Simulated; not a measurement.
# F6SiBa, r2SCAN: a self-consistent calculation at fixed positions

Program: an electronic-structure code (development build), plane waves with its own PAW datasets. The cell is a slab in vacuum. It was generated, and needn't be a real material.

## Input

Lengths are in Å, energies in eV and positions fractional. Keys for the starting density, mixing and convergence are left out.

```yaml
crystal:
  lattice:
    - [5.017987, 0.0, 0.0]
    - [-0.700032, -4.762315, 0.0]
    - [0.0, 0.0, 20.59433242]
  atoms:
    - { symbol: F, position: [0.153433, 0.123937, 0.55634443] }
    - { symbol: F, position: [0.232615, 0.904429, 0.41156523] }
    - { symbol: F, position: [0.915745, 0.229162, 0.41082685] }
    - { symbol: F, position: [0.623603, 0.588573, 0.58917315] }
    - { symbol: F, position: [0.994314, 0.656696, 0.5200959] }
    - { symbol: F, position: [0.671774, 0.972287, 0.52057429] }
    - { symbol: Si, position: [0.887044, 0.861661, 0.57462093] }
    - { symbol: Ba, position: [0.463524, 0.446074, 0.46550961] }
kpoints:
  mp_grid: { grid: [4, 4, 1], shift: [0.5, 0.0, 0.0] }
magnetization:
  spin_polarized: false
scf:
  occupations: { method: fermi_dirac }
hamiltonian:
  pseudopotentials: { kind: paw }
  xc: r2scan
basis:
  ecutwfc: 500
efield:
  axis: 3
  dipole_correction: true
  amplitude: 0.043
```

## Result

- Free energy: -11466.4136 eV per cell, -1433.3017 eV per atom (its zero depends on the PAW datasets)
- Energy extrapolated to zero smearing: -11466.2833 eV per cell
- Valence electrons: 56
- k-points at the start of the run: 8
- Spin: not polarised

Electrons near each atom are the smooth valence density's integral over a sphere (radii in Å: F 0.96, Si 1.40, Ba 1.40). The spheres may overlap, only waves up to 11 Å⁻¹ are summed, and the values aren't ionic charges.

| Atom | Electrons |
|---|---|
| F 1 | 6.74 |
| F 2 | 6.55 |
| F 3 | 6.54 |
| F 4 | 6.76 |
| F 5 | 6.83 |
| F 6 | 6.80 |
| Si 7 | 5.90 |
| Ba 8 | 7.25 |

Long-wave Fourier components of the smooth valence density, as the integral over the cell of the density times exp(-iG·r), in electrons:

| h k l | d, Å | Re | Im |
|---|---|---|---|
| 0 0 1 | 20.594 | -51.0 | 0.04 |
| 0 0 2 | 10.297 | 37.6 | -0.66 |
| 0 0 3 | 6.865 | -20.2 | 2.24 |
| 0 0 4 | 5.149 | 3.78 | -4.75 |
| 1 0 0 | 4.965 | 4.40 | 1.88 |
| 1 0 1 | 4.826 | -7.77 | -4.07 |
| 1 0 -1 | 4.826 | 0.02 | 0.43 |
| 0 1 0 | 4.762 | 3.73 | 2.07 |
| 0 1 1 | 4.640 | -6.94 | -4.62 |
| 0 1 -1 | 4.640 | 0.27 | 0.45 |
| 1 0 2 | 4.472 | 8.90 | 4.89 |
| 1 0 -2 | 4.472 | -3.93 | -1.46 |
| 0 1 2 | 4.322 | 8.29 | 5.82 |
| 0 1 -2 | 4.322 | -3.72 | -1.44 |

This state isn't known to be the ground state.
